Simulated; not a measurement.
# Sm3NIn, PBE +U: a self-consistent calculation at fixed positions

Program: an electronic-structure code (development build), plane waves with its own PAW datasets. The cell is strained, with displaced atoms. It was generated, and needn't be a real material.

## Input

Lengths are in Å, energies in eV and positions fractional. Keys for the starting density, mixing and convergence are left out.

```yaml
crystal:
  lattice:
    - [4.826468, 0.002611, -0.027546]
    - [0.002611, 4.937002, 0.033101]
    - [-0.027546, 0.033101, 4.862621]
  atoms:
    - { symbol: Sm, position: [0.534717, 0.515316, 0.990904], spin: 5.0 }
    - { symbol: Sm, position: [0.983813, 0.491455, 0.496856], spin: 5.0 }
    - { symbol: Sm, position: [0.482445, 0.005294, 0.51678], spin: 5.0 }
    - { symbol: "N", position: [0.467984, 0.488005, 0.503518], spin: 0.0 }
    - { symbol: In, position: [0.999156, 0.020322, 0.007334], spin: 0.0 }
kpoints:
  mp_grid: { grid: [4, 4, 4], shift: [0.0, 0.5, 0.0] }
magnetization:
  spin_polarized: true
scf:
  occupations: { method: fermi_dirac }
hamiltonian:
  pseudopotentials: { kind: paw }
  xc: pbe
  hubbard:
    projectors: all-electron-ortho-atomic
    sites: [{ species: Sm, l: f, u_eff: 6.19 }]
basis:
  ecutwfc: 420
```

## Result

- Free energy: -30715.5590 eV per cell, -6143.1118 eV per atom (its zero depends on the PAW datasets)
- Energy extrapolated to zero smearing: -30715.4914 eV per cell
- Valence electrons: 66
- k-points at the start of the run: 32
- Spin: collinear
- Total spin moment of the cell: about 17.8 μB

Electrons near each atom are the smooth valence density's integral over a sphere (radii in Å: Sm 1.40, N 1.02, In 1.40). The spheres may overlap, only waves up to 11 Å⁻¹ are summed, and the values aren't ionic charges. The spin moments are the program's own, from other spheres that don't overlap.

| Atom | Electrons | Spin moment, μB |
|---|---|---|
| Sm 1 | 13.99 | 5.62 |
| Sm 2 | 13.75 | 5.06 |
| Sm 3 | 13.97 | 5.62 |
| N 4 | 4.87 | -0.22 |
| In 5 | 11.56 | 0.09 |

Long-wave Fourier components of the smooth valence density, as the integral over the cell of the density times exp(-iG·r), in electrons:

| h k l | d, Å | Re | Im |
|---|---|---|---|
| 0 1 0 | 4.937 | -6.30 | -1.57 |
| 0 0 1 | 4.862 | -6.21 | 1.38 |
| 1 0 0 | 4.826 | -6.15 | 1.68 |
| 0 1 1 | 3.488 | 2.15 | 1.23 |
| 1 1 0 | 3.453 | 2.12 | -5.30 |
| 1 -1 0 | 3.449 | 2.59 | -1.46 |
| 1 0 -1 | 3.445 | 2.76 | 5.34 |
| 0 1 -1 | 3.441 | 2.28 | 0.82 |
| 1 0 1 | 3.406 | 2.80 | 0.82 |
| 1 -1 -1 | 2.837 | 28.2 | 1.57 |
| 1 1 1 | 2.817 | 28.1 | -2.98 |
| 1 1 -1 | 2.814 | 27.8 | -1.94 |
| 1 -1 1 | 2.790 | 28.1 | 0.59 |
| 0 2 0 | 2.468 | 29.9 | -2.20 |

This state isn't known to be the ground state. An open f shell has many self-consistent states, and a run often ends in a higher one.
